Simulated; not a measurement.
# Au2InTb, PBE with spin-orbit coupling: a self-consistent calculation at fixed positions

Program: an electronic-structure code (development build), plane waves with its own PAW datasets. The cell is a known structure type with other elements put in, then strained and with its atoms displaced. It was generated, and needn't be a real material.

## Input

Lengths are in Å, energies in eV and positions fractional. Keys for the starting density, mixing and convergence are left out.

```yaml
crystal:
  lattice:
    - [-0.001019, 3.487162, 3.49241]
    - [3.487779, -0.001321, 3.492712]
    - [3.480784, 3.480469, 0.005674]
  atoms:
    - { symbol: Au, position: [0.307451, 0.213357, 0.174669] }
    - { symbol: Au, position: [0.803, 0.769333, 0.663088] }
    - { symbol: In, position: [0.960054, 0.214237, 0.884888] }
    - { symbol: Tb, position: [0.486246, 0.590758, 0.471501], spin: 6, spin_axis: [-0.00021, 0.70657, 0.70764] }
kpoints:
  mp_grid: { grid: [5, 5, 5], shift: [0.0, 0.0, 0.5] }
magnetization:
  noncollinear: true
  spin_orbit: true
scf:
  occupations: { method: methfessel_paxton, width: 0.0986 }
hamiltonian:
  pseudopotentials: { kind: paw_fr }
  xc: pbe
basis:
  ecutwfc: 420
```

## Result

- Free energy: -41928.2539 eV per cell, -10482.0635 eV per atom (its zero depends on the PAW datasets)
- Energy extrapolated to zero smearing: -41928.2554 eV per cell
- Valence electrons: 70
- k-points at the start of the run: 125
- Spin: spinor wavefunctions
- Total spin moment of the cell: about (2.3, 4.8, 2.7) μB

Electrons near each atom are the smooth valence density's integral over a sphere (radii in Å: Au 1.40, In 1.40, Tb 1.40). The spheres may overlap, only waves up to 11 Å⁻¹ are summed, and the values aren't ionic charges. The spin moments are the program's own, under a smooth weight round each atom that overlaps its neighbours', so an atom can show some of a neighbour's spin and they needn't add up to the total.

| Atom | Electrons | Spin moment (x, y, z), μB |
|---|---|---|
| Au 1 | 18.00 | 0.01, 0.02, 0.01 |
| Au 2 | 18.15 | 0.01, 0.01, 0.01 |
| In 3 | 11.89 | 0.00, 0.00, 0.00 |
| Tb 4 | 16.96 | 2.15, 4.48, 2.52 |

Long-wave Fourier components of the smooth valence density, as the integral over the cell of the density times exp(-iG·r), in electrons:

| h k l | d, Å | Re | Im |
|---|---|---|---|
| 0 1 0 | 4.029 | -4.63 | -1.30 |
| 1 0 0 | 4.029 | -5.18 | 1.25 |
| 1 1 1 | 4.027 | -8.06 | 0.02 |
| 0 0 1 | 4.018 | -7.60 | 3.23 |
| 1 1 0 | 3.490 | -9.70 | -6.06 |
| 0 1 1 | 3.485 | -3.22 | -23.9 |
| 1 0 1 | 3.485 | -8.85 | 6.17 |
| 1 2 1 | 2.468 | 22.8 | -8.56 |
| 2 1 1 | 2.468 | 34.3 | -5.29 |
| 1 -1 0 | 2.467 | 24.6 | 4.67 |
| 0 1 -1 | 2.464 | 20.8 | -20.1 |
| 1 0 -1 | 2.464 | 27.6 | -18.0 |
| 1 1 2 | 2.461 | 29.5 | 13.5 |
| 2 2 1 | 2.105 | -0.95 | 0.45 |

This state isn't known to be the ground state. An open f shell has many self-consistent states, and a run often ends in a higher one.
